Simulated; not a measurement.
# Mn2Ni2, a composed functional: a self-consistent calculation at fixed positions

Program: an electronic-structure code (development build), plane waves with its own PAW datasets. The cell is a known structure type with other elements put in, at an estimated volume. It was generated, and needn't be a real material.

## Input

Lengths are in Å, energies in eV and positions fractional. Keys for the starting density, mixing and convergence are left out.

```yaml
crystal:
  lattice:
    - [3.535966, 0.0, 0.0]
    - [-1.767983, 3.062238, 0.0]
    - [0.0, 0.0, 5.703912]
  atoms:
    - { symbol: Mn, position: [0.3333, 0.6667, 0.0] }
    - { symbol: Mn, position: [0.6666, 0.3333, 0.5] }
    - { symbol: Ni, position: [0.3333, 0.6667, 0.375] }
    - { symbol: Ni, position: [0.6666, 0.3333, 0.875] }
kpoints:
  mp_grid: { grid: [6, 6, 3], shift: [0.0, 0.0, 0.0] }
magnetization:
  spin_polarized: false
scf:
  occupations: { method: tetrahedron }
  lower_state_search: "off"
hamiltonian:
  pseudopotentials: { kind: paw }
  xc: { exchange: slater, correlation: pbe }
basis:
  ecutwfc: 420
```

## Result

- Free energy: -19108.3977 eV per cell, -4777.0994 eV per atom (its zero depends on the PAW datasets)
- Valence electrons: 66
- k-points at the start of the run: 26
- Spin: not polarised

Electrons near each atom are the smooth valence density's integral over a sphere (radii in Å: Mn 1.40, Ni 1.38). The spheres may overlap, only waves up to 11 Å⁻¹ are summed, and the values aren't ionic charges.

| Atom | Electrons |
|---|---|
| Mn 1 | 14.92 |
| Mn 2 | 14.92 |
| Ni 3 | 18.14 |
| Ni 4 | 18.14 |

Long-wave Fourier components of the smooth valence density, as the integral over the cell of the density times exp(-iG·r), in electrons:

| h k l | d, Å | Re | Im |
|---|---|---|---|
| 0 1 0 | 3.062 | -24.0 | 0.00 |
| 1 0 0 | 3.062 | -24.1 | -0.01 |
| 1 -1 0 | 3.062 | -24.1 | -0.01 |
| 0 0 2 | 2.852 | 19.9 | 26.3 |
| 0 1 1 | 2.698 | 15.6 | 1.00 |
| 0 1 -1 | 2.698 | -15.6 | 1.00 |
| 1 0 1 | 2.698 | -15.6 | -1.01 |
| 1 0 -1 | 2.698 | 15.6 | -1.00 |
| 1 -1 1 | 2.698 | 15.6 | 1.01 |
| 1 -1 -1 | 2.698 | -15.6 | 1.00 |
| 0 1 2 | 2.087 | -7.81 | -10.7 |
| 0 1 -2 | 2.087 | -7.81 | 10.7 |
| 1 0 2 | 2.087 | -7.81 | -10.8 |
| 1 0 -2 | 2.087 | -7.82 | 10.7 |

This state isn't known to be the ground state. Spin polarisation was switched off, and a magnetic state may lie much lower.
